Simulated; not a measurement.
# CdPdF6, PBE with spin-orbit coupling: a self-consistent calculation at fixed positions

Program: an electronic-structure code (development build), plane waves with its own PAW datasets. The cell is a known structure type with other elements put in, then strained and with its atoms displaced. It was generated, and needn't be a real material.

## Input

Lengths are in Å, energies in eV and positions fractional. Keys for the starting density, mixing and convergence are left out.

```yaml
crystal:
  lattice:
    - [2.675743, 4.440946, -0.013958]
    - [-2.536611, 4.360618, 0.105236]
    - [-0.155175, -2.885751, 4.925816]
  atoms:
    - { symbol: Cd, position: [0.45451, 0.444535, 0.447446] }
    - { symbol: Pd, position: [0.007412, 0.038222, 0.996232], spin: 1, spin_axis: [-0.02717, -0.5053, 0.86252] }
    - { symbol: F, position: [0.238922, 0.618005, 0.765633] }
    - { symbol: F, position: [0.945624, 0.318773, 0.872446] }
    - { symbol: F, position: [0.614431, 0.93953, 0.751301] }
    - { symbol: F, position: [0.78308, 0.344024, 0.198762] }
    - { symbol: F, position: [0.043327, 0.794724, 0.227804] }
    - { symbol: F, position: [0.330993, 0.077965, 0.195614] }
kpoints:
  mp_grid: { grid: [4, 4, 4], shift: [0.5, 0.5, 0.0] }
magnetization:
  noncollinear: true
  spin_orbit: true
scf:
  occupations: { method: fermi_dirac }
hamiltonian:
  pseudopotentials: { kind: paw_fr }
  xc: pbe
basis:
  ecutwfc: 420
```

## Result

- Free energy: -20074.2770 eV per cell, -2509.2846 eV per atom (its zero depends on the PAW datasets)
- Energy extrapolated to zero smearing: -20074.2770 eV per cell
- Valence electrons: 80
- k-points at the start of the run: 64
- Spin: spinor wavefunctions, with every site's spin moment under 0.01 μB

Electrons near each atom are the smooth valence density's integral over a sphere (radii in Å: Cd 1.40, Pd 1.40, F 0.96). The spheres may overlap, only waves up to 11 Å⁻¹ are summed, and the values aren't ionic charges.

| Atom | Electrons |
|---|---|
| Cd 1 | 18.54 |
| Pd 2 | 19.66 |
| F 3 | 6.65 |
| F 4 | 6.87 |
| F 5 | 6.64 |
| F 6 | 6.77 |
| F 7 | 6.67 |
| F 8 | 7.05 |

Long-wave Fourier components of the smooth valence density, as its integral over the cell times exp(-iG·r), in electrons:

| h k l | d, Å | Re | Im |
|---|---|---|---|
| 0 0 1 | 4.952 | 9.12 | -6.02 |
| 1 0 0 | 4.311 | 4.46 | -6.20 |
| 0 1 0 | 4.294 | 0.85 | -9.84 |
| 1 1 -1 | 4.193 | 2.64 | -9.58 |
| 1 0 -1 | 3.927 | 33.2 | 3.51 |
| 1 1 0 | 3.820 | 24.6 | 3.69 |
| 0 1 -1 | 3.719 | 30.3 | -4.11 |
| 0 1 1 | 2.914 | 16.4 | -2.31 |
| 1 0 1 | 2.836 | 24.6 | 4.16 |
| 1 1 -2 | 2.808 | 21.0 | -8.54 |
| 1 -1 0 | 2.603 | 7.96 | 0.78 |
| 2 1 -1 | 2.591 | 1.31 | 2.50 |
| 1 2 -1 | 2.521 | 9.11 | 4.21 |
| 1 0 -2 | 2.520 | -0.76 | 1.53 |

This state isn't known to be the ground state.
